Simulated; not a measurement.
# O4Ag2Ga2, r2SCAN: a self-consistent calculation at fixed positions

Program: an electronic-structure code (development build), plane waves with its own PAW datasets. The cell matches entry 1509345 of the Crystallography Open Database, at 1.011 times its volume per atom.

## Input

Lengths are in Å, energies in eV and positions fractional. Keys for the starting density, mixing and convergence are left out.

```yaml
crystal:
  lattice:
    - [3.041728, 0.0, 0.0]
    - [-1.520864, 2.634217, 0.0]
    - [0.0, 0.0, 12.414617]
  atoms:
    - { symbol: O, position: [0.3333, 0.6667, 0.0804] }
    - { symbol: O, position: [0.6666, 0.3333, 0.5804] }
    - { symbol: O, position: [0.3333, 0.6667, 0.4196] }
    - { symbol: O, position: [0.6667, 0.3334, 0.9196] }
    - { symbol: Ag, position: [0.3333, 0.6667, 0.25] }
    - { symbol: Ag, position: [0.6666, 0.3333, 0.75] }
    - { symbol: Ga, position: [0.0, 0.0, 0.0] }
    - { symbol: Ga, position: [0.0, 0.0, 0.5] }
kpoints:
  mp_grid: { grid: [7, 7, 2], shift: [0.0, 0.0, 0.5] }
magnetization:
  spin_polarized: false
scf:
  occupations: { method: fermi_dirac }
  lower_state_search: "off"
hamiltonian:
  pseudopotentials: { kind: paw }
  xc: r2scan
basis:
  ecutwfc: 500
```

## Result

- Free energy: -25063.6619 eV per cell, -3132.9577 eV per atom (its zero depends on the PAW datasets)
- Energy extrapolated to zero smearing: -25063.6617 eV per cell
- Valence electrons: 88
- k-points at the start of the run: 49
- Spin: not polarised

Electrons near each atom are the smooth valence density's integral over a sphere (radii in Å: O 0.95, Ag 1.40, Ga 1.40). The spheres may overlap, only waves up to 11 Å⁻¹ are summed, and the values aren't ionic charges.

| Atom | Electrons |
|---|---|
| O 1 | 5.76 |
| O 2 | 5.76 |
| O 3 | 5.76 |
| O 4 | 5.76 |
| Ag 5 | 18.08 |
| Ag 6 | 18.08 |
| Ga 7 | 12.67 |
| Ga 8 | 12.67 |

Long-wave Fourier components of the smooth valence density, as the integral over the cell of the density times exp(-iG·r), in electrons:

| h k l | d, Å | Re | Im |
|---|---|---|---|
| 0 0 2 | 6.207 | 1.11 | 0.00 |
| 0 0 4 | 3.104 | 36.3 | 0.00 |
| 0 1 0 | 2.634 | -2.82 | 0.00 |
| 1 0 0 | 2.634 | -2.82 | 0.00 |
| 1 -1 0 | 2.634 | -2.82 | -0.01 |
| 0 1 1 | 2.577 | 26.0 | 0.00 |
| 0 1 -1 | 2.577 | -26.0 | 0.00 |
| 1 0 1 | 2.577 | -26.0 | -0.01 |
| 1 0 -1 | 2.577 | 26.0 | 0.01 |
| 1 -1 1 | 2.577 | 26.0 | 0.01 |
| 1 -1 -1 | 2.577 | -26.0 | -0.01 |
| 0 1 2 | 2.425 | 22.4 | 0.00 |
| 0 1 -2 | 2.425 | 22.4 | 0.00 |
| 1 0 2 | 2.425 | 22.4 | 0.00 |

This state isn't known to be the ground state.
